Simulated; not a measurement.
# ZrGaNi2, a composed functional: a self-consistent calculation at fixed positions

Program: an electronic-structure code (development build), plane waves with its own PAW datasets. The cell is strained, with displaced atoms. It was generated, and needn't be a real material.

## Input

Lengths are in Å, energies in eV and positions fractional. Keys for the starting density, mixing and convergence are left out.

```yaml
crystal:
  lattice:
    - [0.005692, 3.336229, 3.190912]
    - [3.019537, 0.18984, 3.006763]
    - [3.153002, 3.285545, 0.056376]
  atoms:
    - { symbol: Zr, position: [0.483648, 0.511453, 0.480059] }
    - { symbol: Ga, position: [0.059685, 0.004637, 0.020254] }
    - { symbol: Ni, position: [0.13848, 0.290445, 0.28019] }
    - { symbol: Ni, position: [0.640182, 0.820018, 0.7871] }
kpoints:
  mp_grid: { grid: [3, 4, 3], shift: [0, 0, 0] }
magnetization:
  spin_polarized: false
scf:
  occupations: { method: fermi_dirac }
hamiltonian:
  pseudopotentials: { kind: paw }
  xc:
    exchange: pbe
    correlation: pbe
    exx: [{ coeff: 0.261, omega: 0.779 }, { coeff: 0.097 }]
basis:
  ecutwfc: 420
```

## Result

The hybrid ran on the mesh above. Its free energy and density were then corrected to a 5×5×5 mesh, by adding the change that a PBE run showed between the two meshes.

- Free energy: -19645.7503 eV per cell, -4911.4376 eV per atom (its zero depends on the PAW datasets)
- Valence electrons: 61
- k-points at the start of the run: 19
- Spin: not polarised

Electrons near each atom are the smooth valence density's integral over a sphere (radii in Å: Zr 1.40, Ga 1.40, Ni 1.38). The spheres may overlap, only waves up to 11 Å⁻¹ are summed, and the values aren't ionic charges.

| Atom | Electrons |
|---|---|
| Zr 1 | 10.14 |
| Ga 2 | 12.42 |
| Ni 3 | 17.89 |
| Ni 4 | 18.01 |

Long-wave Fourier components of the smooth valence density, as the integral over the cell of the density times exp(-iG·r), in electrons:

| h k l | d, Å | Re | Im |
|---|---|---|---|
| 1 1 1 | 3.692 | -2.05 | -6.73 |
| 1 0 0 | 3.691 | 2.24 | -4.33 |
| 0 0 1 | 3.612 | 3.48 | -2.31 |
| 0 1 0 | 3.409 | 5.55 | -0.74 |
| 1 0 1 | 3.206 | -10.6 | -16.3 |
| 0 1 1 | 3.079 | -8.19 | 13.5 |
| 1 1 0 | 3.062 | -11.4 | -12.9 |
| 2 1 1 | 2.306 | 24.2 | 12.2 |
| 1 1 2 | 2.274 | 32.7 | -5.26 |
| 1 0 -1 | 2.220 | 25.0 | 16.1 |
| 1 -1 0 | 2.171 | 21.7 | 17.4 |
| 0 1 -1 | 2.133 | 32.6 | -2.98 |
| 1 2 1 | 2.125 | 30.7 | -8.07 |
| 2 1 2 | 1.979 | 3.06 | -5.30 |

This state isn't known to be the ground state. Spin polarisation was switched off, and a magnetic state may lie much lower.
